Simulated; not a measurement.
# Au4Bi7, a composed functional: a self-consistent calculation at fixed positions

Program: an electronic-structure code (development build), plane waves with its own PAW datasets. The cell is a known structure type with other elements put in, at an estimated volume, with no exact symmetry. It was generated, and needn't be a real material.

## Input

Lengths are in Å, energies in eV and positions fractional. Keys for the starting density, mixing and convergence are left out.

```yaml
crystal:
  lattice:
    - [8.44868476, -0.05059936, 0.04758325]
    - [-4.26816325, 7.2069887, 0.07228351]
    - [0.02642032, 0.0615973, 4.60760597]
  atoms:
    - { symbol: Au, position: [0.317201, 0.631116, 0.965898] }
    - { symbol: Au, position: [0.787025, 0.205502, 0.570944] }
    - { symbol: Au, position: [0.416298, 0.168731, 0.483004] }
    - { symbol: Au, position: [0.811868, 0.565225, 0.417291] }
    - { symbol: Bi, position: [0.218012, 0.807978, 0.491517] }
    - { symbol: Bi, position: [0.595144, 0.77815, 0.484714] }
    - { symbol: Bi, position: [0.201248, 0.412726, 0.500518] }
    - { symbol: Bi, position: [0.557326, 0.484687, 0.028834] }
    - { symbol: Bi, position: [0.88558, 0.388316, 0.022936] }
    - { symbol: Bi, position: [0.493324, 0.070716, 0.879736] }
    - { symbol: Bi, position: [0.013173, 0.964311, 0.008816] }
kpoints:
  mp_grid: { grid: [3, 3, 4], shift: [0.0, 0.5, 0.0] }
magnetization:
  spin_polarized: false
scf:
  occupations: { method: methfessel_paxton, width: 0.0478 }
  lower_state_search: "off"
hamiltonian:
  pseudopotentials: { kind: paw }
  xc: { exchange: { rpw86: 0.76, b88: 0.24 }, correlation: pbe }
basis:
  ecutwfc: 420
```

## Result

- Free energy: -140176.5250 eV per cell, -12743.3205 eV per atom (its zero depends on the PAW datasets)
- Energy extrapolated to zero smearing: -140176.5249 eV per cell
- Valence electrons: 181
- k-points at the start of the run: 19
- Spin: not polarised

Electrons near each atom are the smooth valence density's integral over a sphere (radii in Å: Au 1.40, Bi 1.40). The spheres may overlap, only waves up to 11 Å⁻¹ are summed, and the values aren't ionic charges.

| Atom | Electrons |
|---|---|
| Au 1 | 17.97 |
| Au 2 | 18.13 |
| Au 3 | 18.28 |
| Au 4 | 17.96 |
| Bi 5 | 12.95 |
| Bi 6 | 12.82 |
| Bi 7 | 12.88 |
| Bi 8 | 12.90 |
| Bi 9 | 13.05 |
| Bi 10 | 13.39 |
| Bi 11 | 12.68 |

Long-wave Fourier components of the smooth valence density, as its integral over the cell times exp(-iG·r), in electrons:

| h k l | d, Å | Re | Im |
|---|---|---|---|
| 1 -1 0 | 7.321 | -24.3 | -8.65 |
| 1 0 0 | 7.242 | -18.2 | 2.05 |
| 0 1 0 | 7.179 | -17.0 | -6.25 |
| 0 0 1 | 4.606 | -19.5 | 2.41 |
| 2 -1 0 | 4.224 | 8.95 | 0.83 |
| 1 -2 0 | 4.186 | 6.40 | -27.3 |
| 1 1 0 | 4.143 | 9.71 | -7.10 |
| 1 0 1 | 3.929 | 7.46 | -14.1 |
| 0 1 1 | 3.925 | 2.26 | 21.2 |
| 1 -1 -1 | 3.905 | 20.6 | 21.8 |
| 1 -1 1 | 3.892 | -2.32 | -4.77 |
| 1 0 -1 | 3.846 | -1.40 | 0.34 |
| 0 1 -1 | 3.830 | -14.7 | -5.58 |
| 2 -2 0 | 3.660 | -11.9 | -7.09 |

This state isn't known to be the ground state.
